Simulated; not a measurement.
# Er6HoTe2Ni2, a composed functional +U: a self-consistent calculation at fixed positions

Program: an electronic-structure code (development build), plane waves with its own PAW datasets. The cell is a crystal's, with a point defect. It was generated, and needn't be a real material.

## Input

Lengths are in Å, energies in eV and positions fractional. Keys for the starting density, mixing and convergence are left out.

```yaml
crystal:
  lattice:
    - [0.019114, 3.946313, 0.001314]
    - [8.029849, -1.933326, 4.892146]
    - [8.014572, 2.009754, -4.836227]
  atoms:
    - { symbol: Er, position: [0.247327, 0.83072, 0.1944] }
    - { symbol: Ho, position: [0.998782, 0.144259, 0.230848] }
    - { symbol: Er, position: [0.029181, 0.778025, 0.83497] }
    - { symbol: Er, position: [0.567658, 0.721855, 0.55376] }
    - { symbol: Er, position: [0.608226, 0.426665, 0.23559] }
    - { symbol: Er, position: [0.690407, 0.112222, 0.644085] }
    - { symbol: Er, position: [0.807749, 0.415796, 0.882642] }
    - { symbol: Te, position: [0.232142, 0.12638, 0.875317] }
    - { symbol: Te, position: [0.997954, 0.508177, 0.521428] }
    - { symbol: Ni, position: [0.202259, 0.961063, 0.478344] }
    - { symbol: Ni, position: [0.229112, 0.483056, 0.03915] }
kpoints:
  mp_grid: { grid: [5, 2, 2], shift: [0.0, 0.5, 0.5] }
magnetization:
  spin_polarized: false
scf:
  occupations: { method: fermi_dirac }
  lower_state_search: standard
hamiltonian:
  pseudopotentials: { kind: paw }
  xc: { exchange: { rpbe: 0.63, slater: 0.37 }, correlation: vwn5 }
  hubbard:
    projectors: all-electron-ortho-atomic
    sites: [{ species: Te, l: p, u_eff: 7.77 }]
basis:
  ecutwfc: 420
```

## Result

- Free energy: -109265.6511 eV per cell, -9933.2410 eV per atom (its zero depends on the PAW datasets)
- Energy extrapolated to zero smearing: -109263.6315 eV per cell
- Valence electrons: 221
- k-points at the start of the run: 10
- Spin: not polarised

Electrons near each atom are the smooth valence density's integral over a sphere (radii in Å: Er 1.40, Ho 1.40, Te 1.40, Ni 1.38). The spheres may overlap, only waves up to 11 Å⁻¹ are summed, and the values aren't ionic charges.

| Atom | Electrons |
|---|---|
| Er 1 | 19.94 |
| Ho 2 | 19.01 |
| Er 3 | 20.03 |
| Er 4 | 20.06 |
| Er 5 | 20.12 |
| Er 6 | 20.06 |
| Er 7 | 20.08 |
| Te 8 | 14.52 |
| Te 9 | 14.50 |
| Ni 10 | 17.47 |
| Ni 11 | 17.72 |

Eigenvalues of the Hubbard occupation matrices (for one spin):

- Te 8 5p: 0.75 0.79 0.82
- Te 9 5p: 0.77 0.79 0.83

Long-wave Fourier components of the smooth valence density, as its integral over the cell times exp(-iG·r), in electrons:

| h k l | d, Å | Re | Im |
|---|---|---|---|
| 0 1 0 | 8.345 | -3.38 | 2.69 |
| 0 0 1 | 8.293 | 0.22 | 1.24 |
| 0 1 1 | 8.022 | -32.3 | -12.4 |
| 0 1 -1 | 4.865 | -18.6 | -23.0 |
| 0 2 1 | 4.700 | 21.3 | 10.2 |
| 0 1 2 | 4.673 | -15.1 | 13.8 |
| 0 2 0 | 4.173 | 17.0 | 7.93 |
| 0 0 2 | 4.147 | -2.92 | -7.69 |
| 0 2 2 | 4.011 | 13.1 | -3.00 |
| 1 0 1 | 3.841 | -6.37 | -12.6 |
| 1 -1 0 | 3.824 | -18.2 | -24.4 |
| 1 0 0 | 3.658 | 22.7 | -11.8 |
| 1 -1 1 | 3.656 | 10.4 | -25.9 |
| 1 1 1 | 3.343 | -15.6 | -17.6 |

This state isn't known to be the ground state.
